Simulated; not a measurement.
# BaPd, PBE with spin-orbit coupling: a self-consistent calculation at fixed positions

Program: an electronic-structure code (development build), plane waves with its own PAW datasets. The cell is a known structure type with other elements put in, at an estimated volume. It was generated, and needn't be a real material.

## Input

Lengths are in Å, energies in eV and positions fractional. Keys for the starting density, mixing and convergence are left out.

```yaml
crystal:
  lattice:
    - [0.0, 2.89669585, 2.89669585]
    - [2.89669585, 0.0, 2.89669585]
    - [2.89669585, 2.89669585, 0.0]
  atoms:
    - { symbol: Ba, position: [0.0, 0.0, 0.0] }
    - { symbol: Pd, position: [0.5, 0.5, 0.5], spin: 1, spin_axis: [0.70711, 0.70711, 0.0] }
kpoints:
  mp_grid: { grid: [5, 5, 5], shift: [0.0, 0.0, 0.0] }
magnetization:
  noncollinear: true
  spin_orbit: true
scf:
  occupations: { method: gaussian, width: 0.15 }
hamiltonian:
  pseudopotentials: { kind: paw_fr }
  xc: pbe
basis:
  ecutwfc: 420
```

## Result

- Free energy: -12929.2810 eV per cell, -6464.6405 eV per atom (its zero depends on the PAW datasets)
- Energy extrapolated to zero smearing: -12929.2798 eV per cell
- Valence electrons: 28
- k-points at the start of the run: 27
- Spin: spinor wavefunctions, with every site's spin moment under 0.01 μB

Electrons near each atom are the smooth valence density's integral over a sphere (radii in Å: Ba 1.40, Pd 1.40). The spheres may overlap, only waves up to 11 Å⁻¹ are summed, and the values aren't ionic charges.

| Atom | Electrons |
|---|---|
| Ba 1 | 7.59 |
| Pd 2 | 17.46 |

Long-wave Fourier components of the smooth valence density, as the integral over the cell of the density times exp(-iG·r), in electrons:

| h k l | d, Å | Re | Im |
|---|---|---|---|
| 0 0 1 | 3.345 | -8.55 | 0.00 |
| 0 1 0 | 3.345 | -8.55 | 0.00 |
| 1 0 0 | 3.345 | -8.55 | 0.00 |
| 1 1 1 | 3.345 | -8.55 | 0.00 |
| 0 1 1 | 2.897 | 14.6 | 0.00 |
| 1 0 1 | 2.897 | 14.6 | 0.00 |
| 1 1 0 | 2.897 | 14.6 | 0.00 |
| 0 1 -1 | 2.048 | 8.72 | 0.00 |
| 1 0 -1 | 2.048 | 8.72 | 0.00 |
| 1 1 2 | 2.048 | 8.72 | 0.00 |
| 1 2 1 | 2.048 | 8.72 | 0.00 |
| 1 -1 0 | 2.048 | 8.72 | 0.00 |
| 2 1 1 | 2.048 | 8.72 | 0.00 |
| 0 1 2 | 1.747 | -5.57 | 0.00 |

This state isn't known to be the ground state.
